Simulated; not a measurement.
# Sb2, HSE06 with spin-orbit coupling: a self-consistent calculation at fixed positions

Program: an electronic-structure code (development build), plane waves with its own PAW datasets. The cell is a known structure type with other elements put in, at an estimated volume. It was generated, and needn't be a real material.

## Input

Lengths are in Å, energies in eV and positions fractional. Keys for the starting density, mixing and convergence are left out.

```yaml
crystal:
  lattice:
    - [0.0, 2.80403, 2.80403]
    - [2.80403, 0.0, 2.80403]
    - [2.80403, 2.80403, 0.0]
  atoms:
    - { symbol: Sb, position: [0.0, 0.0, 0.0] }
    - { symbol: Sb, position: [0.25, 0.25, 0.25] }
kpoints:
  mp_grid: { grid: [3, 3, 3], shift: [0, 0, 0] }
magnetization:
  noncollinear: true
  spin_orbit: true
scf:
  occupations: { method: cold, width: 0.1383 }
hamiltonian:
  pseudopotentials: { kind: paw_fr }
  xc: hse06
basis:
  ecutwfc: 420
```

## Result

The hybrid ran on the mesh above. Its free energy and density were then corrected to a 6×6×6 mesh, by adding the change that a PBE run showed between the two meshes.

- Free energy: -12967.1558 eV per cell, -6483.5779 eV per atom (its zero depends on the PAW datasets)
- Valence electrons: 30
- k-points at the start of the run: 4
- Spin: spinor wavefunctions, with every site's spin moment under 0.01 μB

Electrons near each atom are the smooth valence density's integral over a sphere (radii in Å: Sb 1.40). The spheres may overlap, only waves up to 11 Å⁻¹ are summed, and the values aren't ionic charges.

| Atom | Electrons |
|---|---|
| Sb 1 | 13.88 |
| Sb 2 | 13.88 |

Long-wave Fourier components of the smooth valence density, as its integral over the cell times exp(-iG·r), in electrons:

| h k l | d, Å | Re | Im |
|---|---|---|---|
| 0 0 1 | 3.238 | 9.41 | -9.41 |
| 0 1 0 | 3.238 | 9.41 | -9.41 |
| 1 0 0 | 3.238 | 9.41 | -9.41 |
| 1 1 1 | 3.238 | 9.41 | 9.41 |
| 0 1 -1 | 1.983 | 11.6 | 0.00 |
| 1 0 -1 | 1.983 | 11.6 | 0.00 |
| 1 1 2 | 1.983 | 11.6 | 0.00 |
| 1 2 1 | 1.983 | 11.6 | 0.00 |
| 1 -1 0 | 1.983 | 11.6 | 0.00 |
| 2 1 1 | 1.983 | 11.6 | 0.00 |
| 0 1 2 | 1.691 | 4.64 | 4.64 |
| 0 2 1 | 1.691 | 4.64 | 4.64 |
| 1 0 2 | 1.691 | 4.64 | 4.64 |
| 1 1 -1 | 1.691 | 4.64 | -4.64 |

This state isn't known to be the ground state.
